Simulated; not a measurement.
# La2Si4Al2, a composed functional: a self-consistent calculation at fixed positions

Program: an electronic-structure code (development build), plane waves with its own PAW datasets. The cell is a slab in vacuum. It was generated, and needn't be a real material.

## Input

Lengths are in Å, energies in eV and positions fractional. Keys for the starting density, mixing and convergence are left out.

```yaml
crystal:
  lattice:
    - [4.175087, 0.0, 0.0]
    - [-0.575034, -11.524866, 0.0]
    - [0.0, 0.0, 19.08733922]
  atoms:
    - { symbol: La, position: [0.127296, 0.211709, 0.44995435] }
    - { symbol: La, position: [0.069183, 0.833511, 0.44532137] }
    - { symbol: Si, position: [0.544198, 0.988821, 0.50672422] }
    - { symbol: Si, position: [0.13076, 0.024717, 0.55467863] }
    - { symbol: Si, position: [0.694039, 0.351531, 0.47342306] }
    - { symbol: Si, position: [0.103388, 0.626101, 0.55359953] }
    - { symbol: Al, position: [0.647033, 0.593691, 0.482805] }
    - { symbol: Al, position: [0.030579, 0.41809, 0.54432759] }
kpoints:
  mp_grid: { grid: [4, 2, 1], shift: [0.0, 0.5, 0.0] }
magnetization:
  spin_polarized: false
scf:
  occupations: { method: fermi_dirac }
  lower_state_search: "off"
hamiltonian:
  pseudopotentials: { kind: paw }
  xc:
    exchange: { pbe: { weight: 1.0, kappa: 0.582, mu: 0.1892 } }
    correlation: lda
efield:
  axis: 3
  dipole_correction: true
basis:
  ecutwfc: 420
```

## Result

- Free energy: -16216.0525 eV per cell, -2027.0066 eV per atom (its zero depends on the PAW datasets)
- Energy extrapolated to zero smearing: -16215.9634 eV per cell
- Valence electrons: 44
- k-points at the start of the run: 4
- Spin: not polarised

Electrons near each atom are the smooth valence density's integral over a sphere (radii in Å: La 1.40, Si 1.40, Al 1.40). The spheres may overlap, only waves up to 11 Å⁻¹ are summed, and the values aren't ionic charges.

| Atom | Electrons |
|---|---|
| La 1 | 8.40 |
| La 2 | 8.23 |
| Si 3 | 3.55 |
| Si 4 | 3.49 |
| Si 5 | 3.70 |
| Si 6 | 3.26 |
| Al 7 | 2.01 |
| Al 8 | 2.30 |

Long-wave Fourier components of the smooth valence density, as its integral over the cell times exp(-iG·r), in electrons:

| h k l | d, Å | Re | Im |
|---|---|---|---|
| 0 0 1 | 19.087 | -40.9 | -4.16 |
| 0 1 0 | 11.525 | 5.38 | -1.54 |
| 0 1 1 | 9.866 | -5.72 | -0.17 |
| 0 1 -1 | 9.866 | -4.18 | 3.33 |
| 0 0 2 | 9.544 | 32.7 | 7.39 |
| 0 1 2 | 7.351 | 5.24 | 1.38 |
| 0 1 -2 | 7.351 | 2.40 | -4.69 |
| 0 0 3 | 6.362 | -22.0 | -9.18 |
| 0 2 0 | 5.762 | -4.59 | 2.46 |
| 0 1 3 | 5.570 | -4.20 | -1.97 |
| 0 1 -3 | 5.570 | -0.48 | 5.29 |
| 0 2 1 | 5.516 | 6.43 | 2.26 |
| 0 2 -1 | 5.516 | 1.92 | -6.93 |
| 0 2 2 | 4.933 | -6.96 | -6.13 |

This state isn't known to be the ground state.
